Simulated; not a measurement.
# Rb2Pt3S4, a composed functional: a self-consistent calculation at fixed positions

Program: an electronic-structure code (development build), plane waves with its own PAW datasets. The cell matches entry 1538252 of the Crystallography Open Database, at 0.993 times its volume per atom.

## Input

Lengths are in Å, energies in eV and positions fractional. Keys for the starting density, mixing and convergence are left out.

```yaml
crystal:
  lattice:
    - [0.0, 5.40710378, 6.63417715]
    - [3.18739789, 0.0, 6.63417715]
    - [3.18739789, 5.40710378, 0.0]
  atoms:
    - { symbol: Rb, position: [0.343, 0.343, 0.657] }
    - { symbol: Rb, position: [0.657, 0.657, 0.343] }
    - { symbol: Pt, position: [0.0, 0.0, 0.0] }
    - { symbol: S, position: [0.29, 0.95, 0.05] }
    - { symbol: S, position: [0.95, 0.29, 0.71] }
    - { symbol: S, position: [0.71, 0.05, 0.95] }
    - { symbol: S, position: [0.05, 0.71, 0.29] }
    - { symbol: Pt, position: [0.0, 0.0, 0.5] }
    - { symbol: Pt, position: [0.5, 0.5, 0.0] }
kpoints:
  mp_grid: { grid: [4, 4, 4], shift: [0.0, 0.0, 0.0] }
magnetization:
  spin_polarized: false
scf:
  occupations: { method: gaussian, width: 0.0125 }
  lower_state_search: "off"
hamiltonian:
  pseudopotentials: { kind: paw }
  xc: { exchange: { pbe: 0.62, slater: 0.38 }, correlation: vwn5 }
basis:
  ecutwfc: 420
```

## Result

- Free energy: -47546.4446 eV per cell, -5282.9383 eV per atom (its zero depends on the PAW datasets)
- Energy extrapolated to zero smearing: -47546.4446 eV per cell
- Valence electrons: 96
- k-points at the start of the run: 18
- Spin: not polarised

Electrons near each atom are the smooth valence density's integral over a sphere (radii in Å: Rb 1.40, Pt 1.40, S 1.32). The spheres may overlap, only waves up to 11 Å⁻¹ are summed, and the values aren't ionic charges.

| Atom | Electrons |
|---|---|
| Rb 1 | 7.45 |
| Rb 2 | 7.45 |
| Pt 3 | 17.04 |
| S 4 | 5.41 |
| S 5 | 5.41 |
| S 6 | 5.41 |
| S 7 | 5.41 |
| Pt 8 | 17.06 |
| Pt 9 | 17.06 |

Long-wave Fourier components of the smooth valence density, as its integral over the cell times exp(-iG·r), in electrons:

| h k l | d, Å | Re | Im |
|---|---|---|---|
| 1 1 0 | 6.634 | 43.9 | 0.00 |
| 1 0 1 | 5.407 | -11.8 | 0.00 |
| 0 1 0 | 5.074 | 14.0 | 0.00 |
| 1 1 1 | 5.074 | 14.0 | 0.00 |
| 0 0 1 | 5.074 | 14.0 | 0.00 |
| 1 0 0 | 5.074 | 14.0 | 0.00 |
| 0 1 -1 | 4.191 | -18.6 | 0.00 |
| 2 1 1 | 4.191 | -18.6 | 0.00 |
| 2 2 1 | 3.445 | 17.7 | 0.00 |
| 1 2 0 | 3.445 | 17.7 | 0.00 |
| 1 1 -1 | 3.445 | 17.7 | 0.00 |
| 2 1 0 | 3.445 | 17.7 | 0.00 |
| 2 2 0 | 3.317 | 16.9 | 0.00 |
| 0 1 1 | 3.187 | 8.88 | 0.00 |

This state isn't known to be the ground state.
